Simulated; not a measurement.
# Zr2O4Cu2, PBE: a self-consistent calculation at fixed positions

Program: an electronic-structure code (development build), plane waves with its own PAW datasets. The cell is a known structure type with other elements put in, then strained and with its atoms displaced. It was generated, and needn't be a real material.

## Input

Lengths are in Å, energies in eV and positions fractional. Keys for the starting density, mixing and convergence are left out.

```yaml
crystal:
  lattice:
    - [1.740678, 2.754137, -0.007121]
    - [-1.721792, 2.743233, -0.01648]
    - [0.030158, -0.043907, 10.748879]
  atoms:
    - { symbol: Zr, position: [0.999729, 0.00727, 0.005244] }
    - { symbol: Zr, position: [0.014984, 0.975443, 0.498183] }
    - { symbol: O, position: [0.362177, 0.315012, 0.101406] }
    - { symbol: O, position: [0.677905, 0.659252, 0.579776] }
    - { symbol: O, position: [0.331611, 0.333871, 0.418729] }
    - { symbol: O, position: [0.678163, 0.684212, 0.904163] }
    - { symbol: Cu, position: [0.324828, 0.324015, 0.24054] }
    - { symbol: Cu, position: [0.635239, 0.691749, 0.760894] }
kpoints:
  mp_grid: { grid: [6, 6, 2], shift: [0.0, 0.0, 0.0] }
magnetization:
  spin_polarized: false
scf:
  occupations: { method: fermi_dirac }
  lower_state_search: "off"
hamiltonian:
  pseudopotentials: { kind: paw }
  xc: pbe
basis:
  ecutwfc: 420
```

## Result

- Free energy: -23889.8632 eV per cell, -2986.2329 eV per atom (its zero depends on the PAW datasets)
- Energy extrapolated to zero smearing: -23889.8005 eV per cell
- Valence electrons: 86
- k-points at the start of the run: 40
- Spin: not polarised

Electrons near each atom are the smooth valence density's integral over a sphere (radii in Å: Zr 1.40, O 0.95, Cu 1.40). The spheres may overlap, only waves up to 11 Å⁻¹ are summed, and the values aren't ionic charges.

| Atom | Electrons |
|---|---|
| Zr 1 | 10.38 |
| Zr 2 | 10.56 |
| O 3 | 6.12 |
| O 4 | 5.84 |
| O 5 | 5.85 |
| O 6 | 6.02 |
| Cu 7 | 20.17 |
| Cu 8 | 19.85 |

Long-wave Fourier components of the smooth valence density, as its integral over the cell times exp(-iG·r), in electrons:

| h k l | d, Å | Re | Im |
|---|---|---|---|
| 0 0 1 | 10.748 | 1.66 | -0.72 |
| 0 0 2 | 5.374 | -6.49 | -0.16 |
| 0 0 3 | 3.583 | -9.25 | -0.72 |
| 1 0 0 | 2.938 | -13.3 | -1.82 |
| 0 1 0 | 2.921 | -8.18 | 1.10 |
| 1 0 1 | 2.835 | -32.3 | -1.48 |
| 1 0 -1 | 2.834 | 29.7 | 3.39 |
| 0 1 -1 | 2.825 | 34.3 | -1.81 |
| 0 1 1 | 2.812 | -33.3 | 0.18 |
| 1 1 0 | 2.749 | -13.0 | -0.42 |
| 0 0 4 | 2.687 | 27.1 | -0.55 |
| 1 1 -1 | 2.668 | -31.4 | -1.41 |
| 1 1 1 | 2.658 | 29.5 | 0.73 |
| 1 0 2 | 2.579 | 18.1 | 1.92 |

This state isn't known to be the ground state.
